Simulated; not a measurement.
# HgLu, PBE +U with spin-orbit coupling: a self-consistent calculation at fixed positions

Program: an electronic-structure code (development build), plane waves with its own PAW datasets. The cell is strained, with displaced atoms. It was generated, and needn't be a real material.

## Input

Lengths are in Å, energies in eV and positions fractional. Keys for the starting density, mixing and convergence are left out.

```yaml
crystal:
  lattice:
    - [3.642299, 0.018111, 0.007881]
    - [0.018111, 3.62523, 0.013118]
    - [0.007881, 0.013118, 3.683758]
  atoms:
    - { symbol: Hg, position: [0.998247, 0.997321, 0.002827] }
    - { symbol: Lu, position: [0.471756, 0.530237, 0.496836] }
kpoints:
  mp_grid: { grid: [5, 5, 5], shift: [0.0, 0.5, 0.5] }
magnetization:
  noncollinear: true
  spin_orbit: true
scf:
  occupations: { method: gaussian, width: 0.2051 }
hamiltonian:
  pseudopotentials: { kind: paw_fr }
  xc: pbe
  hubbard:
    projectors: all-electron-ortho-atomic
    sites: [{ species: Lu, l: f, u_eff: 1.82 }]
basis:
  ecutwfc: 420
```

## Result

- Free energy: -28604.6368 eV per cell, -14302.3184 eV per atom (its zero depends on the PAW datasets)
- Energy extrapolated to zero smearing: -28604.6275 eV per cell
- Valence electrons: 45
- k-points at the start of the run: 63
- Spin: spinor wavefunctions, with every site's spin moment under 0.01 μB

Electrons near each atom are the smooth valence density's integral over a sphere (radii in Å: Hg 1.40, Lu 1.40). The spheres may overlap, only waves up to 11 Å⁻¹ are summed, and the values aren't ionic charges.

| Atom | Electrons |
|---|---|
| Hg 1 | 18.72 |
| Lu 2 | 22.76 |

Eigenvalues of the Hubbard occupation matrices (spin and orbital together):

- Lu 2 4f: 1.00 1.00 1.00 1.00 1.00 1.00 1.00 1.00 1.00 1.00 1.00 1.00 1.00 1.00

Long-wave Fourier components of the smooth valence density, as its integral over the cell times exp(-iG·r), in electrons:

| h k l | d, Å | Re | Im |
|---|---|---|---|
| 0 0 1 | 3.684 | -4.52 | -0.64 |
| 1 0 0 | 3.642 | -4.21 | -3.19 |
| 0 1 0 | 3.625 | -4.18 | 3.82 |
| 1 0 1 | 2.595 | 26.1 | 2.98 |
| 0 1 1 | 2.593 | 26.2 | -2.65 |
| 1 0 -1 | 2.584 | 26.2 | 2.75 |
| 1 1 0 | 2.582 | 26.3 | 0.11 |
| 0 1 -1 | 2.575 | 25.9 | -2.86 |
| 1 -1 0 | 2.557 | 25.1 | 5.48 |
| 1 1 1 | 2.123 | -5.02 | -0.01 |
| 1 1 -1 | 2.106 | -5.02 | 0.81 |
| 1 -1 -1 | 2.102 | -4.23 | -4.42 |
| 1 -1 1 | 2.098 | -4.04 | -5.20 |
| 0 0 2 | 1.842 | 18.1 | 0.22 |

This state isn't known to be the ground state.
